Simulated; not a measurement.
# S2Ta, PBEsol: a self-consistent calculation at fixed positions

Program: an electronic-structure code (development build), plane waves with its own PAW datasets. The cell is a known structure type with other elements put in, at an estimated volume. It was generated, and needn't be a real material.

## Input

Lengths are in Å, energies in eV and positions fractional. Keys for the starting density, mixing and convergence are left out.

```yaml
crystal:
  lattice:
    - [3.324008, 0.0, 0.0]
    - [-1.662004, 2.878676, 0.0]
    - [0.0, -1.919114, 6.192819]
  atoms:
    - { symbol: S, position: [0.25, 0.5, 0.75] }
    - { symbol: S, position: [0.75, 0.5, 0.25] }
    - { symbol: Ta, position: [0.0, 0.0, 0.0] }
kpoints:
  mp_grid: { grid: [6, 7, 3], shift: [0.0, 0.0, 0.0] }
magnetization:
  spin_polarized: false
scf:
  occupations: { method: fermi_dirac }
  lower_state_search: "off"
hamiltonian:
  pseudopotentials: { kind: paw }
  xc: pbesol
basis:
  ecutwfc: 420
```

## Result

- Free energy: -11579.5641 eV per cell, -3859.8547 eV per atom (its zero depends on the PAW datasets)
- Energy extrapolated to zero smearing: -11579.5366 eV per cell
- Valence electrons: 25
- k-points at the start of the run: 64
- Spin: not polarised

Electrons near each atom are the smooth valence density's integral over a sphere (radii in Å: S 1.32, Ta 1.40). The spheres may overlap, only waves up to 11 Å⁻¹ are summed, and the values aren't ionic charges.

| Atom | Electrons |
|---|---|
| S 1 | 5.46 |
| S 2 | 5.46 |
| Ta 3 | 11.36 |

Long-wave Fourier components of the smooth valence density, as its integral over the cell times exp(-iG·r), in electrons:

| h k l | d, Å | Re | Im |
|---|---|---|---|
| 0 0 1 | 6.193 | 10.7 | 0.00 |
| 0 0 2 | 3.096 | 1.23 | 0.00 |
| 0 1 -1 | 2.845 | 6.11 | 0.00 |
| 1 0 0 | 2.845 | 6.11 | 0.00 |
| 1 -1 0 | 2.845 | 6.11 | 0.00 |
| 0 1 0 | 2.750 | 1.42 | 0.00 |
| 1 0 -1 | 2.750 | 1.42 | 0.00 |
| 1 -1 1 | 2.750 | 1.42 | 0.00 |
| 0 1 -2 | 2.447 | 8.27 | 0.00 |
| 1 0 1 | 2.447 | 8.28 | 0.00 |
| 1 -1 -1 | 2.447 | 8.28 | 0.00 |
| 0 1 1 | 2.276 | 4.27 | 0.00 |
| 1 0 -2 | 2.276 | 4.27 | 0.00 |
| 1 -1 2 | 2.276 | 4.27 | 0.00 |

This state isn't known to be the ground state.
